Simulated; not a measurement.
# Sn2F2Ag4, PBE with spin-orbit coupling: a self-consistent calculation at fixed positions

Program: an electronic-structure code (development build), plane waves with its own PAW datasets. The cell is a known structure type with other elements put in, at an estimated volume. It was generated, and needn't be a real material.

## Input

Lengths are in Å, energies in eV and positions fractional. Keys for the starting density, mixing and convergence are left out.

```yaml
crystal:
  lattice:
    - [2.190664, 3.794338, 0.0]
    - [-2.190664, 3.794338, 0.0]
    - [0.0, 0.0, 8.707133]
  atoms:
    - { symbol: Sn, position: [0.0, 0.0, 0.0] }
    - { symbol: Sn, position: [0.0, 0.0, 0.5] }
    - { symbol: F, position: [0.3333, 0.3334, 0.25] }
    - { symbol: F, position: [0.6666, 0.6667, 0.75] }
    - { symbol: Ag, position: [0.3333, 0.3334, 0.59] }
    - { symbol: Ag, position: [0.6666, 0.6667, 0.09] }
    - { symbol: Ag, position: [0.3333, 0.3334, 0.91] }
    - { symbol: Ag, position: [0.6667, 0.6667, 0.41] }
kpoints:
  mp_grid: { grid: [5, 5, 2], shift: [0.0, 0.0, 0.5] }
magnetization:
  noncollinear: true
  spin_orbit: true
scf:
  occupations: { method: fermi_dirac }
hamiltonian:
  pseudopotentials: { kind: paw_fr }
  xc: pbe
basis:
  ecutwfc: 420
```

## Result

- Free energy: -44036.8017 eV per cell, -5504.6002 eV per atom (its zero depends on the PAW datasets)
- Energy extrapolated to zero smearing: -44036.7412 eV per cell
- Valence electrons: 118
- k-points at the start of the run: 25
- Spin: spinor wavefunctions, with every site's spin moment under 0.01 μB

Electrons near each atom are the smooth valence density's integral over a sphere (radii in Å: Sn 1.40, F 0.96, Ag 1.40). The spheres may overlap, only waves up to 11 Å⁻¹ are summed, and the values aren't ionic charges.

| Atom | Electrons |
|---|---|
| Sn 1 | 12.39 |
| Sn 2 | 12.39 |
| F 3 | 6.58 |
| F 4 | 6.58 |
| Ag 5 | 18.14 |
| Ag 6 | 18.14 |
| Ag 7 | 18.14 |
| Ag 8 | 18.14 |

Long-wave Fourier components of the smooth valence density, as its integral over the cell times exp(-iG·r), in electrons:

| h k l | d, Å | Re | Im |
|---|---|---|---|
| 0 0 2 | 4.354 | 34.6 | 0.00 |
| 0 1 0 | 3.794 | -15.9 | 0.01 |
| 1 0 0 | 3.794 | -15.9 | -0.01 |
| 1 1 0 | 3.794 | -15.9 | 0.00 |
| 0 1 1 | 3.478 | 15.4 | 0.00 |
| 0 1 -1 | 3.478 | -15.4 | 0.00 |
| 1 0 1 | 3.478 | 15.4 | 0.00 |
| 1 0 -1 | 3.478 | -15.4 | 0.00 |
| 1 1 1 | 3.478 | -15.4 | 0.00 |
| 1 1 -1 | 3.478 | 15.4 | -0.01 |
| 0 1 2 | 2.860 | 10.6 | 0.00 |
| 0 1 -2 | 2.860 | 10.6 | 0.00 |
| 1 0 2 | 2.860 | 10.6 | 0.01 |
| 1 0 -2 | 2.860 | 10.6 | -0.01 |

This state isn't known to be the ground state.
